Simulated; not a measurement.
# LaBAl2Ru2, r2SCAN: a self-consistent calculation at fixed positions

Program: an electronic-structure code (development build), plane waves with its own PAW datasets. The cell is a crystal's, with a point defect. It was generated, and needn't be a real material.

## Input

Lengths are in Å, energies in eV and positions fractional. Keys for the starting density, mixing and convergence are left out.

```yaml
crystal:
  lattice:
    - [4.247168, 0.030885, 0.077021]
    - [0.030885, 4.177779, 0.09804]
    - [0.103559, 0.131821, 5.728785]
  atoms:
    - { symbol: La, position: [0.028093, 0.993219, 0.469966] }
    - { symbol: B, position: [0.959142, 0.972502, 0.027557] }
    - { symbol: Al, position: [0.489564, 0.493889, 0.233457] }
    - { symbol: Ru, position: [0.494468, 0.446198, 0.735856], spin: -2.0 }
    - { symbol: Ru, position: [0.000284, 0.480365, 0.015656], spin: 2.0 }
    - { symbol: Al, position: [0.406733, 0.991765, 0.00705] }
kpoints:
  mp_grid: { grid: [4, 4, 3], shift: [0.0, 0.5, 0.5] }
magnetization:
  spin_polarized: true
scf:
  occupations: { method: gaussian, width: 0.0294 }
  lower_state_search: "off"
hamiltonian:
  pseudopotentials: { kind: paw }
  xc: r2scan
basis:
  ecutwfc: 500
```

## Result

- Free energy: -19282.9388 eV per cell, -3213.8231 eV per atom (its zero depends on the PAW datasets)
- Valence electrons: 52
- Spin: collinear
- Total spin moment of the cell: about -1.3 μB

Electrons near each atom are the smooth valence density's integral over a sphere (radii in Å: La 1.40, B 1.15, Al 1.40, Ru 1.40). The spheres may overlap, only waves up to 11 Å⁻¹ are summed, and the values aren't ionic charges. The spin moments are the program's own, from other spheres that don't overlap.

| Atom | Electrons | Spin moment, μB |
|---|---|---|
| La 1 | 8.26 | 0.01 |
| B 2 | 3.08 | -0.02 |
| Al 3 | 2.49 | 0.02 |
| Ru 4 | 15.11 | -0.94 |
| Ru 5 | 15.56 | -0.21 |
| Al 6 | 2.82 | 0.00 |

Long-wave Fourier components of the smooth valence density, as its integral over the cell times exp(-iG·r), in electrons:

| h k l | d, Å | Re | Im |
|---|---|---|---|
| 0 0 1 | 5.721 | 9.18 | 8.38 |
| 1 0 0 | 4.245 | 5.80 | -1.96 |
| 0 1 0 | 4.174 | -15.4 | -4.99 |
| 1 0 1 | 3.469 | 8.07 | -11.5 |
| 0 1 1 | 3.449 | -8.70 | -10.4 |
| 1 0 -1 | 3.352 | 7.60 | 12.8 |
| 0 1 -1 | 3.300 | -15.2 | 8.42 |
| 1 1 0 | 2.996 | 4.75 | 2.18 |
| 1 -1 0 | 2.957 | 4.90 | -2.72 |
| 0 0 2 | 2.861 | 4.49 | -2.67 |
| 1 1 1 | 2.720 | -15.1 | 7.27 |
| 1 -1 -1 | 2.635 | -13.6 | -6.10 |
| 1 -1 1 | 2.618 | -8.43 | 9.74 |
| 1 1 -1 | 2.593 | -7.77 | -8.23 |

This state isn't known to be the ground state.
